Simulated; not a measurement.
# W4Hf2, PBE: a self-consistent calculation at fixed positions

Program: an electronic-structure code (development build), plane waves with its own PAW datasets. The cell matches entry 1537908 of the Crystallography Open Database, at 0.982 times its volume per atom.

## Input

Lengths are in Å, energies in eV and positions fractional. Keys for the starting density, mixing and convergence are left out.

```yaml
crystal:
  lattice:
    - [0.0, 3.772757, 3.772757]
    - [3.772757, 0.0, 3.772757]
    - [3.772757, 3.772757, 0.0]
  atoms:
    - { symbol: W, position: [0.625, 0.625, 0.625] }
    - { symbol: W, position: [0.125, 0.625, 0.625] }
    - { symbol: W, position: [0.625, 0.625, 0.125] }
    - { symbol: W, position: [0.625, 0.125, 0.625] }
    - { symbol: Hf, position: [0.0, 0.0, 0.0] }
    - { symbol: Hf, position: [0.25, 0.25, 0.25] }
kpoints:
  mp_grid: { grid: [4, 4, 4], shift: [0.0, 0.0, 0.0] }
magnetization:
  spin_polarized: false
scf:
  occupations: { method: fermi_dirac }
  lower_state_search: "off"
hamiltonian:
  pseudopotentials: { kind: paw }
  xc: pbe
basis:
  ecutwfc: 420
```

## Result

- Free energy: -72983.0732 eV per cell, -12163.8455 eV per atom (its zero depends on the PAW datasets)
- Energy extrapolated to zero smearing: -72983.0496 eV per cell
- Valence electrons: 108
- k-points at the start of the run: 8
- Spin: not polarised

Electrons near each atom are the smooth valence density's integral over a sphere (radii in Å: W 1.40, Hf 1.40). The spheres may overlap, only waves up to 11 Å⁻¹ are summed, and the values aren't ionic charges.

| Atom | Electrons |
|---|---|
| W 1 | 12.75 |
| W 2 | 12.75 |
| W 3 | 12.75 |
| W 4 | 12.75 |
| Hf 5 | 23.95 |
| Hf 6 | 23.95 |

Long-wave Fourier components of the smooth valence density, as its integral over the cell times exp(-iG·r), in electrons:

| h k l | d, Å | Re | Im |
|---|---|---|---|
| 0 0 1 | 4.356 | 6.72 | -6.72 |
| 0 1 0 | 4.356 | 6.72 | -6.72 |
| 1 0 0 | 4.356 | 6.72 | -6.72 |
| 1 1 1 | 4.356 | 6.72 | 6.72 |
| 0 1 -1 | 2.668 | 31.9 | 0.00 |
| 1 0 -1 | 2.668 | 31.9 | 0.00 |
| 1 1 2 | 2.668 | 31.9 | 0.00 |
| 1 2 1 | 2.668 | 31.9 | 0.00 |
| 1 -1 0 | 2.668 | 31.9 | 0.00 |
| 2 1 1 | 2.668 | 31.9 | 0.00 |
| 0 1 2 | 2.275 | 20.8 | 20.8 |
| 0 2 1 | 2.275 | 20.8 | 20.8 |
| 1 0 2 | 2.275 | 20.8 | 20.8 |
| 1 1 -1 | 2.275 | 20.8 | -20.8 |

This state isn't known to be the ground state.
